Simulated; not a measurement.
# AuLu, r2SCAN: a self-consistent calculation at fixed positions

Program: an electronic-structure code (development build), plane waves with its own PAW datasets. The cell is strained, with displaced atoms. It was generated, and needn't be a real material.

## Input

Lengths are in Å, energies in eV and positions fractional. Keys for the starting density, mixing and convergence are left out.

```yaml
crystal:
  lattice:
    - [3.52607, -0.060525, -0.026486]
    - [-0.060525, 3.533753, -0.009026]
    - [-0.026486, -0.009026, 3.504569]
  atoms:
    - { symbol: Au, position: [0.925657, 0.041253, 0.993283] }
    - { symbol: Lu, position: [0.438573, 0.477319, 0.395842] }
kpoints:
  mp_grid: { grid: [5, 5, 5], shift: [0.0, 0.5, 0.5] }
magnetization:
  spin_polarized: false
scf:
  occupations: { method: methfessel_paxton, width: 0.0982 }
  lower_state_search: "off"
hamiltonian:
  pseudopotentials: { kind: paw }
  xc: r2scan
basis:
  ecutwfc: 500
```

## Result

- Free energy: -27908.7999 eV per cell, -13954.4000 eV per atom (its zero depends on the PAW datasets)
- Energy extrapolated to zero smearing: -27908.7997 eV per cell
- Valence electrons: 44
- k-points at the start of the run: 63
- Spin: not polarised

Electrons near each atom are the smooth valence density's integral over a sphere (radii in Å: Au 1.40, Lu 1.40). The spheres may overlap, only waves up to 11 Å⁻¹ are summed, and the values aren't ionic charges.

| Atom | Electrons |
|---|---|
| Au 1 | 18.01 |
| Lu 2 | 22.90 |

Long-wave Fourier components of the smooth valence density, as its integral over the cell times exp(-iG·r), in electrons:

| h k l | d, Å | Re | Im |
|---|---|---|---|
| 0 1 0 | 3.532 | -5.60 | -6.12 |
| 1 0 0 | 3.524 | -5.40 | -1.02 |
| 0 0 1 | 3.504 | -1.49 | -10.8 |
| 1 -1 0 | 2.539 | 22.3 | 10.3 |
| 1 0 -1 | 2.504 | 23.5 | -0.04 |
| 0 1 -1 | 2.495 | 22.5 | -10.3 |
| 0 1 1 | 2.481 | 19.9 | 8.72 |
| 1 0 1 | 2.466 | 15.9 | 17.6 |
| 1 1 0 | 2.453 | 22.2 | 9.51 |
| 1 -1 -1 | 2.063 | -6.31 | 9.83 |
| 1 -1 1 | 2.049 | -2.86 | -5.10 |
| 1 1 -1 | 2.023 | -5.69 | 2.77 |
| 1 1 1 | 1.996 | 1.91 | -9.96 |
| 0 2 0 | 1.766 | 15.3 | 0.29 |

This state isn't known to be the ground state.
